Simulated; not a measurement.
# Al15N16, PBE: a self-consistent calculation at fixed positions

Program: an electronic-structure code (development build), plane waves with its own PAW datasets. The cell is a slab in vacuum. It was generated, and needn't be a real material.

## Input

Lengths are in Å, energies in eV and positions fractional. Keys for the starting density, mixing and convergence are left out.

```yaml
crystal:
  lattice:
    - [12.45940613, 0.0, 0.0]
    - [-6.22970307, 10.79016223, 0.0]
    - [0.0, 0.0, 12.0]
  atoms:
    - { symbol: Al, position: [0.0, 0.25, 0.5] }
    - { symbol: Al, position: [0.0, 0.5, 0.5] }
    - { symbol: Al, position: [0.0, 0.75, 0.5] }
    - { symbol: Al, position: [0.25, 0.0, 0.5] }
    - { symbol: Al, position: [0.25, 0.25, 0.5] }
    - { symbol: Al, position: [0.25, 0.5, 0.5] }
    - { symbol: Al, position: [0.25, 0.75, 0.5] }
    - { symbol: Al, position: [0.5, 0.0, 0.5] }
    - { symbol: Al, position: [0.5, 0.25, 0.5] }
    - { symbol: Al, position: [0.5, 0.5, 0.5] }
    - { symbol: Al, position: [0.5, 0.75, 0.5] }
    - { symbol: Al, position: [0.75, 0.0, 0.5] }
    - { symbol: Al, position: [0.75, 0.25, 0.5] }
    - { symbol: Al, position: [0.75, 0.5, 0.5] }
    - { symbol: Al, position: [0.75, 0.75, 0.5] }
    - { symbol: "N", position: [0.089415758, 0.178831515, 0.5], spin: 1.0 }
    - { symbol: "N", position: [0.083333333, 0.416666667, 0.5] }
    - { symbol: "N", position: [0.083333333, 0.666666667, 0.5] }
    - { symbol: "N", position: [0.089415758, 0.910584242, 0.5], spin: 1.0 }
    - { symbol: "N", position: [0.333333333, 0.166666667, 0.5] }
    - { symbol: "N", position: [0.333333333, 0.416666667, 0.5] }
    - { symbol: "N", position: [0.333333333, 0.666666667, 0.5] }
    - { symbol: "N", position: [0.333333333, 0.916666667, 0.5] }
    - { symbol: "N", position: [0.583333333, 0.166666667, 0.5] }
    - { symbol: "N", position: [0.583333333, 0.416666667, 0.5] }
    - { symbol: "N", position: [0.583333333, 0.666666667, 0.5] }
    - { symbol: "N", position: [0.583333333, 0.916666667, 0.5] }
    - { symbol: "N", position: [0.833333333, 0.166666667, 0.5] }
    - { symbol: "N", position: [0.833333333, 0.416666667, 0.5] }
    - { symbol: "N", position: [0.833333333, 0.666666667, 0.5] }
    - { symbol: "N", position: [0.821168485, 0.910584242, 0.5], spin: 1.0 }
kpoints:
  mp_grid: { grid: [2, 2, 1], shift: [0.0, 0.0, 0.0] }
magnetization:
  spin_polarized: true
scf:
  occupations: { method: fermi_dirac }
hamiltonian:
  pseudopotentials: { kind: paw }
  xc: pbe
basis:
  ecutwfc: 420
```

## Result

- Free energy: -14224.2398 eV per cell, -458.8464 eV per atom (its zero depends on the PAW datasets)
- Energy extrapolated to zero smearing: -14224.1228 eV per cell
- Valence electrons: 125
- k-points at the start of the run: 2
- Spin: collinear
- Total spin moment of the cell: about 3.0 μB

Electrons near each atom are the smooth valence density's integral over a sphere (radii in Å: Al 1.40, N 1.02). The spheres may overlap, only waves up to 11 Å⁻¹ are summed, and the values aren't ionic charges. The spin moments are the program's own, from other spheres that don't overlap.

| Atom | Electrons | Spin moment, μB |
|---|---|---|
| Al 1 | 3.58 | 0.00 |
| Al 2 | 3.43 | 0.00 |
| Al 3 | 3.58 | 0.00 |
| Al 4 | 3.58 | 0.00 |
| Al 5 | 3.58 | 0.00 |
| Al 6 | 3.43 | 0.00 |
| Al 7 | 3.43 | 0.00 |
| Al 8 | 3.43 | 0.00 |
| Al 9 | 3.44 | 0.00 |
| Al 10 | 3.43 | 0.00 |
| Al 11 | 3.43 | 0.00 |
| Al 12 | 3.58 | 0.00 |
| Al 13 | 3.44 | 0.00 |
| Al 14 | 3.44 | 0.00 |
| Al 15 | 3.58 | 0.00 |
| N 16 | 4.85 | 0.53 |
| N 17 | 5.12 | 0.04 |
| N 18 | 5.12 | 0.04 |
| N 19 | 4.85 | 0.53 |
| N 20 | 5.12 | 0.01 |
| N 21 | 5.12 | 0.04 |
| N 22 | 5.12 | 0.01 |
| N 23 | 5.12 | 0.04 |
| N 24 | 5.12 | 0.01 |
| N 25 | 5.12 | 0.01 |
| N 26 | 5.12 | 0.04 |
| N 27 | 5.12 | 0.04 |
| N 28 | 5.12 | 0.01 |
| N 29 | 5.12 | 0.01 |
| N 30 | 5.12 | 0.01 |
| N 31 | 4.85 | 0.53 |

Long-wave Fourier components of the smooth valence density, as its integral over the cell times exp(-iG·r), in electrons:

| h k l | d, Å | Re | Im |
|---|---|---|---|
| 0 0 1 | 12.000 | -119 | 0.00 |
| 0 1 0 | 10.790 | -2.99 | 0.14 |
| 1 0 0 | 10.790 | -2.99 | -0.14 |
| 1 -1 0 | 10.790 | -2.99 | 0.14 |
| 0 1 1 | 8.024 | 2.81 | -0.13 |
| 0 1 -1 | 8.024 | 2.81 | -0.13 |
| 1 0 1 | 8.024 | 2.81 | 0.13 |
| 1 0 -1 | 8.024 | 2.81 | 0.13 |
| 1 -1 1 | 8.024 | 2.81 | -0.13 |
| 1 -1 -1 | 8.024 | 2.81 | -0.13 |
| 1 1 0 | 6.230 | -2.90 | 0.00 |
| 1 -2 0 | 6.230 | -2.90 | 0.00 |
| 2 -1 0 | 6.230 | -2.90 | 0.00 |
| 0 0 2 | 6.000 | 104 | 0.00 |

This state isn't known to be the ground state.
